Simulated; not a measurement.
# Pd3Zn, PBE: a self-consistent calculation at fixed positions

Program: an electronic-structure code (development build), plane waves with its own PAW datasets. The cell is a known structure type with other elements put in, at an estimated volume. It was generated, and needn't be a real material.

## Input

Lengths are in Å, energies in eV and positions fractional. Keys for the starting density, mixing and convergence are left out.

```yaml
crystal:
  lattice:
    - [3.870891, 0.0, 0.0]
    - [0.0, 3.870891, 0.0]
    - [0.0, 0.0, 3.870891]
  atoms:
    - { symbol: Pd, position: [0.0, 0.5, 0.5] }
    - { symbol: Pd, position: [0.5, 0.0, 0.5] }
    - { symbol: Pd, position: [0.5, 0.5, 0.0] }
    - { symbol: Zn, position: [0.0, 0.0, 0.0] }
kpoints:
  mp_grid: { grid: [5, 5, 5], shift: [0.0, 0.0, 0.0] }
magnetization:
  spin_polarized: false
scf:
  occupations: { method: fermi_dirac }
  lower_state_search: "off"
hamiltonian:
  pseudopotentials: { kind: paw }
  xc: pbe
basis:
  ecutwfc: 420
```

## Result

- Free energy: -24238.8522 eV per cell, -6059.7131 eV per atom (its zero depends on the PAW datasets)
- Energy extrapolated to zero smearing: -24238.7927 eV per cell
- Valence electrons: 66
- k-points at the start of the run: 10
- Spin: not polarised

Electrons near each atom are the smooth valence density's integral over a sphere (radii in Å: Pd 1.40, Zn 1.40). The spheres may overlap, only waves up to 11 Å⁻¹ are summed, and the values aren't ionic charges.

| Atom | Electrons |
|---|---|
| Pd 1 | 17.40 |
| Pd 2 | 17.40 |
| Pd 3 | 17.40 |
| Zn 4 | 11.39 |

Long-wave Fourier components of the smooth valence density, as its integral over the cell times exp(-iG·r), in electrons:

| h k l | d, Å | Re | Im |
|---|---|---|---|
| 0 0 1 | 3.871 | -4.23 | 0.00 |
| 0 1 0 | 3.871 | -4.23 | 0.00 |
| 1 0 0 | 3.871 | -4.23 | 0.00 |
| 0 1 1 | 2.737 | -2.79 | 0.00 |
| 0 1 -1 | 2.737 | -2.79 | 0.00 |
| 1 0 1 | 2.737 | -2.79 | 0.00 |
| 1 0 -1 | 2.737 | -2.79 | 0.00 |
| 1 1 0 | 2.737 | -2.79 | 0.00 |
| 1 -1 0 | 2.737 | -2.79 | 0.00 |
| 1 1 1 | 2.235 | 32.8 | 0.00 |
| 1 1 -1 | 2.235 | 32.8 | 0.00 |
| 1 -1 1 | 2.235 | 32.8 | 0.00 |
| 1 -1 -1 | 2.235 | 32.8 | 0.00 |
| 0 0 2 | 1.935 | 27.3 | 0.00 |

This state isn't known to be the ground state.
